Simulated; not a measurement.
# Rb2Eu2Cu2Se6, r2SCAN: a self-consistent calculation at fixed positions

Program: an electronic-structure code (development build), plane waves with its own PAW datasets. The cell is a known structure type with other elements put in, at an estimated volume. It was generated, and needn't be a real material.

## Input

Lengths are in Å, energies in eV and positions fractional. Keys for the starting density, mixing and convergence are left out.

```yaml
crystal:
  lattice:
    - [4.034997, 0.0, 0.0]
    - [2.017499, -8.188366, 0.0]
    - [0.0, 0.0, -10.560465]
  atoms:
    - { symbol: Rb, position: [0.74457, 0.51086, 0.75] }
    - { symbol: Rb, position: [0.25543, 0.48914, 0.25] }
    - { symbol: Eu, position: [0.0, 0.0, 0.0] }
    - { symbol: Eu, position: [0.0, 0.0, 0.5] }
    - { symbol: Cu, position: [0.46521, 0.06958, 0.75] }
    - { symbol: Cu, position: [0.53479, 0.93042, 0.25] }
    - { symbol: Se, position: [0.38538, 0.22924, 0.9511] }
    - { symbol: Se, position: [0.61462, 0.77076, 0.4511] }
    - { symbol: Se, position: [0.61462, 0.77076, 0.0489] }
    - { symbol: Se, position: [0.38538, 0.22924, 0.5489] }
    - { symbol: Se, position: [0.05833, 0.88334, 0.75] }
    - { symbol: Se, position: [0.94167, 0.11666, 0.25] }
kpoints:
  mp_grid: { grid: [5, 3, 2], shift: [0.0, 0.0, 0.0] }
magnetization:
  spin_polarized: false
scf:
  occupations: { method: fermi_dirac }
hamiltonian:
  pseudopotentials: { kind: paw }
  xc: r2scan
basis:
  ecutwfc: 500
```

## Result

- Free energy: -70248.5735 eV per cell, -5854.0478 eV per atom (its zero depends on the PAW datasets)
- Energy extrapolated to zero smearing: -70248.4173 eV per cell
- Valence electrons: 186
- k-points at the start of the run: 16
- Spin: not polarised

Electrons near each atom are the smooth valence density's integral over a sphere (radii in Å: Rb 1.40, Eu 1.40, Cu 1.40, Se 1.40). The spheres may overlap, only waves up to 11 Å⁻¹ are summed, and the values aren't ionic charges.

| Atom | Electrons |
|---|---|
| Rb 1 | 7.46 |
| Rb 2 | 7.46 |
| Eu 3 | 14.74 |
| Eu 4 | 14.74 |
| Cu 5 | 18.44 |
| Cu 6 | 18.44 |
| Se 7 | 15.08 |
| Se 8 | 15.08 |
| Se 9 | 15.08 |
| Se 10 | 15.08 |
| Se 11 | 15.11 |
| Se 12 | 15.11 |

Long-wave Fourier components of the smooth valence density, as its integral over the cell times exp(-iG·r), in electrons:

| h k l | d, Å | Re | Im |
|---|---|---|---|
| 0 1 0 | 8.188 | 78.5 | 0.00 |
| 0 1 1 | 6.471 | 12.1 | 0.00 |
| 0 1 -1 | 6.471 | -12.1 | 0.00 |
| 0 0 2 | 5.280 | -2.63 | 0.00 |
| 0 1 2 | 4.438 | -7.18 | 0.00 |
| 0 1 -2 | 4.438 | -7.18 | 0.00 |
| 0 2 0 | 4.094 | 8.74 | 0.00 |
| 1 0 0 | 3.918 | -22.8 | 0.00 |
| 1 1 0 | 3.918 | -22.8 | 0.00 |
| 0 2 1 | 3.817 | 4.87 | 0.00 |
| 0 2 -1 | 3.817 | -4.87 | 0.00 |
| 1 0 1 | 3.673 | 15.0 | 0.00 |
| 1 0 -1 | 3.673 | -15.0 | 0.00 |
| 1 1 1 | 3.673 | -15.0 | 0.00 |

This state isn't known to be the ground state.
